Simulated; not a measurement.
# V2Cu2O7, PBE +U: a self-consistent calculation at fixed positions

Program: an electronic-structure code (development build), plane waves with its own PAW datasets. The cell is a known structure type with other elements put in, at an estimated volume. It was generated, and needn't be a real material.

## Input

Lengths are in Å, energies in eV and positions fractional. Keys for the starting density, mixing and convergence are left out.

```yaml
crystal:
  lattice:
    - [3.37833173, 4.38393826, 0.0]
    - [3.37833173, -4.38393826, 0.0]
    - [1.17426551, 0.0, -4.85381737]
  atoms:
    - { symbol: V, position: [0.311, 0.689, 0.5], spin: -2.0 }
    - { symbol: V, position: [0.689, 0.311, 0.5], spin: -2.0 }
    - { symbol: Cu, position: [0.239, 0.239, 0.097], spin: 1.0 }
    - { symbol: Cu, position: [0.761, 0.761, 0.903], spin: 1.0 }
    - { symbol: O, position: [0.0, 0.0, 0.0] }
    - { symbol: O, position: [0.41, 0.41, 0.781] }
    - { symbol: O, position: [0.59, 0.59, 0.219] }
    - { symbol: O, position: [0.392, 0.07, 0.286] }
    - { symbol: O, position: [0.93, 0.608, 0.714] }
    - { symbol: O, position: [0.608, 0.93, 0.714] }
    - { symbol: O, position: [0.07, 0.392, 0.286] }
kpoints:
  mp_grid: { grid: [4, 4, 4], shift: [0.0, 0.0, 0.0] }
magnetization:
  spin_polarized: true
scf:
  occupations: { method: fermi_dirac }
hamiltonian:
  pseudopotentials: { kind: paw }
  xc: pbe
  hubbard:
    projectors: all-electron-ortho-atomic
    sites:
      - { species: Cu, l: d, u: 6.88, j: 0.54 }
      - { species: V, l: d, u: 7.11, j: 0.86 }
total_charge: 2
basis:
  ecutwfc: 420
```

## Result

- Free energy: -23037.0625 eV per cell, -2094.2784 eV per atom (its zero depends on the PAW datasets)
- Energy extrapolated to zero smearing: -23036.9390 eV per cell
- Valence electrons: 104
- k-points at the start of the run: 24
- Spin: collinear
- Total spin moment of the cell: about 3.2 μB

Electrons near each atom are the smooth valence density's integral over a sphere (radii in Å: V 1.40, Cu 1.40, O 0.95). The spheres may overlap, only waves up to 11 Å⁻¹ are summed, and the values aren't ionic charges. The spin moments are the program's own, from other spheres that don't overlap.

| Atom | Electrons | Spin moment, μB |
|---|---|---|
| V 1 | 11.49 | -1.57 |
| V 2 | 11.49 | -1.57 |
| Cu 3 | 20.78 | 0.84 |
| Cu 4 | 20.78 | 0.84 |
| O 5 | 5.38 | 0.96 |
| O 6 | 5.58 | 0.51 |
| O 7 | 5.58 | 0.51 |
| O 8 | 5.56 | 0.57 |
| O 9 | 5.56 | 0.57 |
| O 10 | 5.56 | 0.57 |
| O 11 | 5.56 | 0.57 |

Long-wave Fourier components of the smooth valence density, as its integral over the cell times exp(-iG·r), in electrons:

| h k l | d, Å | Re | Im |
|---|---|---|---|
| 0 1 0 | 5.256 | -8.06 | 0.00 |
| 1 0 0 | 5.256 | -8.06 | 0.00 |
| 0 0 1 | 4.854 | 9.37 | 0.00 |
| 1 -1 0 | 4.384 | 24.8 | 0.00 |
| 0 1 1 | 3.956 | -11.3 | 0.00 |
| 1 0 1 | 3.956 | -11.3 | 0.00 |
| 1 1 0 | 3.284 | -21.8 | 0.00 |
| 0 1 -1 | 3.272 | 32.4 | 0.00 |
| 1 0 -1 | 3.272 | 32.4 | 0.00 |
| 1 -1 1 | 3.253 | 44.6 | 0.00 |
| 1 -1 -1 | 3.253 | 44.6 | 0.00 |
| 1 1 1 | 3.076 | -45.3 | 0.00 |
| 1 -2 0 | 2.670 | 10.6 | 0.00 |
| 2 -1 0 | 2.670 | 10.6 | 0.00 |

This state isn't known to be the ground state.
